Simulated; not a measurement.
# GdCuGa3, PBE: a self-consistent calculation at fixed positions

Program: an electronic-structure code (development build), plane waves with its own PAW datasets. The cell is strained, with displaced atoms. It was generated, and needn't be a real material.

## Input

Lengths are in Å, energies in eV and positions fractional. Keys for the starting density, mixing and convergence are left out.

```yaml
crystal:
  lattice:
    - [-0.015929, 4.200134, -0.008264]
    - [4.226178, -0.015929, 0.001551]
    - [2.103142, 2.102668, -5.401359]
  atoms:
    - { symbol: Gd, position: [0.184754, 0.135975, 0.726842] }
    - { symbol: Cu, position: [0.535365, 0.512503, 0.973922] }
    - { symbol: Ga, position: [0.835697, 0.292049, 0.274285] }
    - { symbol: Ga, position: [0.42586, 0.894369, 0.258201] }
    - { symbol: Ga, position: [0.784647, 0.707977, 0.515198] }
kpoints:
  mp_grid: { grid: [5, 5, 4], shift: [0.5, 0.5, 0.5] }
magnetization:
  spin_polarized: false
scf:
  occupations: { method: fermi_dirac }
  lower_state_search: "off"
hamiltonian:
  pseudopotentials: { kind: paw }
  xc: pbe
basis:
  ecutwfc: 420
```

## Result

- Free energy: -27301.1088 eV per cell, -5460.2218 eV per atom (its zero depends on the PAW datasets)
- Energy extrapolated to zero smearing: -27300.6622 eV per cell
- Valence electrons: 76
- k-points at the start of the run: 50
- Spin: not polarised

Electrons near each atom are the smooth valence density's integral over a sphere (radii in Å: Gd 1.40, Cu 1.40, Ga 1.40). The spheres may overlap, only waves up to 11 Å⁻¹ are summed, and the values aren't ionic charges.

| Atom | Electrons |
|---|---|
| Gd 1 | 15.80 |
| Cu 2 | 18.54 |
| Ga 3 | 12.20 |
| Ga 4 | 12.20 |
| Ga 5 | 12.33 |

Long-wave Fourier components of the smooth valence density, as its integral over the cell times exp(-iG·r), in electrons:

| h k l | d, Å | Re | Im |
|---|---|---|---|
| 0 0 1 | 5.398 | 1.31 | -4.07 |
| 0 1 0 | 3.936 | -5.02 | -1.98 |
| 0 1 1 | 3.934 | -9.56 | -6.17 |
| 1 0 1 | 3.919 | -4.69 | 0.68 |
| 1 0 0 | 3.909 | -12.4 | 6.20 |
| 1 -1 0 | 2.990 | 14.7 | -5.21 |
| 1 1 1 | 2.968 | 18.0 | -6.44 |
| 0 1 -1 | 2.741 | -15.7 | -4.39 |
| 0 1 2 | 2.739 | -25.0 | 13.0 |
| 1 0 2 | 2.738 | -15.1 | 11.2 |
| 1 0 -1 | 2.728 | -26.9 | -10.0 |
| 0 0 2 | 2.699 | -4.26 | 3.51 |
| 1 -1 1 | 2.619 | 13.6 | 29.8 |
| 1 -1 -1 | 2.612 | -1.11 | -25.8 |

This state isn't known to be the ground state.
